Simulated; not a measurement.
# Cu2Ni2Cd2, PBEsol: a self-consistent calculation at fixed positions

Program: an electronic-structure code (development build), plane waves with its own PAW datasets. The cell is a known structure type with other elements put in, at an estimated volume. It was generated, and needn't be a real material.

## Input

Lengths are in Å, energies in eV and positions fractional. Keys for the starting density, mixing and convergence are left out.

```yaml
crystal:
  lattice:
    - [3.903166, 0.0, 0.0]
    - [0.0, 3.903166, 0.0]
    - [0.0, 0.0, 6.14692]
  atoms:
    - { symbol: Cu, position: [0.0, 0.0, 0.0] }
    - { symbol: Cu, position: [0.5, 0.5, 0.0] }
    - { symbol: Ni, position: [0.5, 0.0, 0.665] }
    - { symbol: Ni, position: [0.0, 0.5, 0.335] }
    - { symbol: Cd, position: [0.5, 0.0, 0.25] }
    - { symbol: Cd, position: [0.0, 0.5, 0.75] }
kpoints:
  mp_grid: { grid: [5, 5, 3], shift: [0.0, 0.0, 0.5] }
magnetization:
  spin_polarized: false
scf:
  occupations: { method: fermi_dirac }
  lower_state_search: "off"
hamiltonian:
  pseudopotentials: { kind: paw }
  xc: pbesol
basis:
  ecutwfc: 420
```

## Result

- Free energy: -41152.9443 eV per cell, -6858.8240 eV per atom (its zero depends on the PAW datasets)
- Energy extrapolated to zero smearing: -41152.8934 eV per cell
- Valence electrons: 114
- k-points at the start of the run: 12
- Spin: not polarised

Electrons near each atom are the smooth valence density's integral over a sphere (radii in Å: Cu 1.40, Ni 1.38, Cd 1.40). The spheres may overlap, only waves up to 11 Å⁻¹ are summed, and the values aren't ionic charges.

| Atom | Electrons |
|---|---|
| Cu 1 | 18.75 |
| Cu 2 | 18.75 |
| Ni 3 | 17.27 |
| Ni 4 | 17.27 |
| Cd 5 | 19.03 |
| Cd 6 | 19.03 |

Long-wave Fourier components of the smooth valence density, as its integral over the cell times exp(-iG·r), in electrons:

| h k l | d, Å | Re | Im |
|---|---|---|---|
| 0 0 1 | 6.147 | 18.3 | 0.00 |
| 0 1 1 | 3.295 | 0.00 | -4.07 |
| 0 1 -1 | 3.295 | 0.00 | 4.07 |
| 1 0 1 | 3.295 | 0.00 | 4.07 |
| 1 0 -1 | 3.295 | 0.00 | -4.07 |
| 0 0 2 | 3.074 | -11.1 | 0.00 |
| 1 1 0 | 2.760 | -23.3 | 0.00 |
| 1 -1 0 | 2.760 | -23.3 | 0.00 |
| 1 1 1 | 2.518 | 39.0 | 0.00 |
| 1 1 -1 | 2.518 | 39.0 | 0.00 |
| 1 -1 1 | 2.518 | 39.0 | 0.00 |
| 1 -1 -1 | 2.518 | 39.0 | 0.00 |
| 0 1 2 | 2.415 | 0.00 | -21.1 |
| 0 1 -2 | 2.415 | 0.00 | 21.1 |

This state isn't known to be the ground state.
